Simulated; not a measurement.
# Pb6Tb2, PBE +U: a self-consistent calculation at fixed positions

Program: an electronic-structure code (development build), plane waves with its own PAW datasets. The cell matches entry 1538899 of the Crystallography Open Database, at 1.029 times its volume per atom.

## Input

Lengths are in Å, energies in eV and positions fractional. Keys for the starting density, mixing and convergence are left out.

```yaml
crystal:
  lattice:
    - [4.85652425, 4.85652425, 0.0]
    - [4.85652425, -4.85652425, 0.0]
    - [0.0, 0.0, 4.85652425]
  atoms:
    - { symbol: Pb, position: [0.25, 0.75, 0.5] }
    - { symbol: Pb, position: [0.75, 0.25, 0.5] }
    - { symbol: Pb, position: [0.25, 0.25, 0.5] }
    - { symbol: Pb, position: [0.75, 0.75, 0.5] }
    - { symbol: Pb, position: [0.0, 0.5, 0.0] }
    - { symbol: Pb, position: [0.5, 0.0, 0.0] }
    - { symbol: Tb, position: [0.0, 0.0, 0.0], spin: 6.0 }
    - { symbol: Tb, position: [0.5, 0.5, 0.0], spin: -6.0 }
kpoints:
  mp_grid: { grid: [3, 3, 4], shift: [0.5, 0.5, 0.0] }
magnetization:
  spin_polarized: true
scf:
  occupations: { method: fermi_dirac }
hamiltonian:
  pseudopotentials: { kind: paw }
  xc: pbe
  hubbard:
    projectors: all-electron-ortho-atomic
    sites: [{ species: Tb, l: f, u_eff: 5.25 }]
basis:
  ecutwfc: 420
```

## Result

- Free energy: -91327.5005 eV per cell, -11415.9376 eV per atom (its zero depends on the PAW datasets)
- Energy extrapolated to zero smearing: -91327.4335 eV per cell
- Valence electrons: 122
- k-points at the start of the run: 19 (the crystal's symmetry wasn't imposed)
- Spin: collinear
- Total spin moment of the cell: about 0.0 μB

Electrons near each atom are the smooth valence density's integral over a sphere (radii in Å: Pb 1.40, Tb 1.40). The spheres may overlap, only waves up to 11 Å⁻¹ are summed, and the values aren't ionic charges. The spin moments are the program's own, from other spheres that don't overlap.

| Atom | Electrons | Spin moment, μB |
|---|---|---|
| Pb 1 | 12.05 | 0.00 |
| Pb 2 | 12.05 | 0.00 |
| Pb 3 | 12.05 | 0.00 |
| Pb 4 | 12.05 | 0.00 |
| Pb 5 | 12.07 | 0.00 |
| Pb 6 | 12.07 | 0.00 |
| Tb 7 | 16.62 | 6.15 |
| Tb 8 | 16.62 | -6.15 |

Long-wave Fourier components of the smooth valence density, as its integral over the cell times exp(-iG·r), in electrons:

| h k l | d, Å | Re | Im |
|---|---|---|---|
| 0 0 1 | 4.856 | 8.78 | 0.00 |
| 1 1 0 | 4.856 | 8.70 | 0.00 |
| 1 -1 0 | 4.856 | 8.70 | 0.00 |
| 0 2 0 | 3.434 | 8.02 | 0.00 |
| 1 1 1 | 3.434 | 8.02 | 0.00 |
| 1 1 -1 | 3.434 | 8.02 | 0.00 |
| 1 -1 1 | 3.434 | 8.02 | 0.00 |
| 1 -1 -1 | 3.434 | 8.02 | 0.00 |
| 2 0 0 | 3.434 | 8.03 | 0.00 |
| 0 2 1 | 2.804 | 63.2 | 0.00 |
| 0 2 -1 | 2.804 | 63.2 | 0.00 |
| 2 0 1 | 2.804 | 63.2 | 0.00 |
| 2 0 -1 | 2.804 | 63.2 | 0.00 |
| 0 0 2 | 2.428 | 53.5 | 0.00 |

This state isn't known to be the ground state. An open f shell has many self-consistent states, and a run often ends in a higher one.
